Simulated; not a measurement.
# C3OGeH7Cl, r2SCAN: a self-consistent calculation at fixed positions

Program: an electronic-structure code (development build), plane waves with its own PAW datasets. The system is an isolated atom, molecule or cluster in a periodic box.

## Input

Lengths are in Å, energies in eV and positions fractional. Keys for the starting density, mixing and convergence are left out.

```yaml
crystal:
  lattice:
    - [15.200779, 0.0, 0.0]
    - [0.0, 15.185828, 0.0]
    - [0.0, 0.0, 13.499741]
  atoms:
    - { symbol: C, position: [0.599873999, 0.492304562, 0.408221229] }
    - { symbol: O, position: [0.599719126, 0.482206984, 0.512157652] }
    - { symbol: C, position: [0.521766592, 0.444181919, 0.55325023] }
    - { symbol: Ge, position: [0.422270123, 0.513242821, 0.506477629] }
    - { symbol: C, position: [0.435621009, 0.624290136, 0.466518987] }
    - { symbol: H, position: [0.667057533, 0.475767241, 0.381152729] }
    - { symbol: H, position: [0.58176839, 0.556604238, 0.388507289] }
    - { symbol: H, position: [0.554430539, 0.447227371, 0.374894963] }
    - { symbol: Cl, position: [0.500753439, 0.333270249, 0.517500121] }
    - { symbol: H, position: [0.526816293, 0.448493796, 0.625105037] }
    - { symbol: H, position: [0.332942467, 0.486751987, 0.511424135] }
    - { symbol: H, position: [0.504448671, 0.645271831, 0.467663357] }
    - { symbol: H, position: [0.382583508, 0.666729751, 0.45384824] }
kpoints:
  mp_grid: { grid: [1, 1, 1], shift: [0.0, 0.0, 0.0] }
magnetization:
  spin_polarized: false
scf:
  occupations: { method: methfessel_paxton, width: 0.0356 }
  lower_state_search: "off"
hamiltonian:
  pseudopotentials: { kind: paw }
  xc: r2scan
basis:
  ecutwfc: 500
```

## Result

- Free energy: -6818.4179 eV per cell, -524.4937 eV per atom (its zero depends on the PAW datasets)
- Energy extrapolated to zero smearing: -6818.4179 eV per cell
- Valence electrons: 46
- k-points at the start of the run: 1
- Spin: not polarised

Electrons near each atom are the smooth valence density's integral over a sphere (radii in Å: C 1.06, O 0.95, Ge 1.40, H 0.66, Cl 1.28). The spheres may overlap, only waves up to 11 Å⁻¹ are summed, and the values aren't ionic charges.

| Atom | Electrons |
|---|---|
| C 1 | 4.84 |
| O 2 | 5.97 |
| C 3 | 4.60 |
| Ge 4 | 13.80 |
| C 5 | 4.27 |
| H 6 | 0.86 |
| H 7 | 0.95 |
| H 8 | 0.91 |
| Cl 9 | 6.37 |
| H 10 | 1.05 |
| H 11 | 0.76 |
| H 12 | 0.86 |
| H 13 | 0.91 |

Long-wave Fourier components of the smooth valence density, as its integral over the cell times exp(-iG·r), in electrons:

| h k l | d, Å | Re | Im |
|---|---|---|---|
| 1 0 0 | 15.201 | -39.8 | -1.31 |
| 0 1 0 | 15.186 | -39.1 | -3.07 |
| 0 0 1 | 13.500 | -42.8 | -1.58 |
| 1 1 0 | 10.743 | 36.3 | 3.88 |
| 1 -1 0 | 10.743 | 30.5 | -2.60 |
| 1 0 1 | 10.094 | 38.6 | 2.87 |
| 1 0 -1 | 10.094 | 35.5 | 1.22 |
| 0 1 1 | 10.089 | 38.3 | 4.33 |
| 0 1 -1 | 10.089 | 34.2 | 1.25 |
| 1 1 1 | 8.406 | -37.3 | -5.53 |
| 1 1 -1 | 8.406 | -30.2 | -3.17 |
| 1 -1 1 | 8.406 | -28.1 | 1.07 |
| 1 -1 -1 | 8.406 | -28.6 | 2.09 |
| 2 0 0 | 7.600 | 24.6 | 2.75 |

This state isn't known to be the ground state.
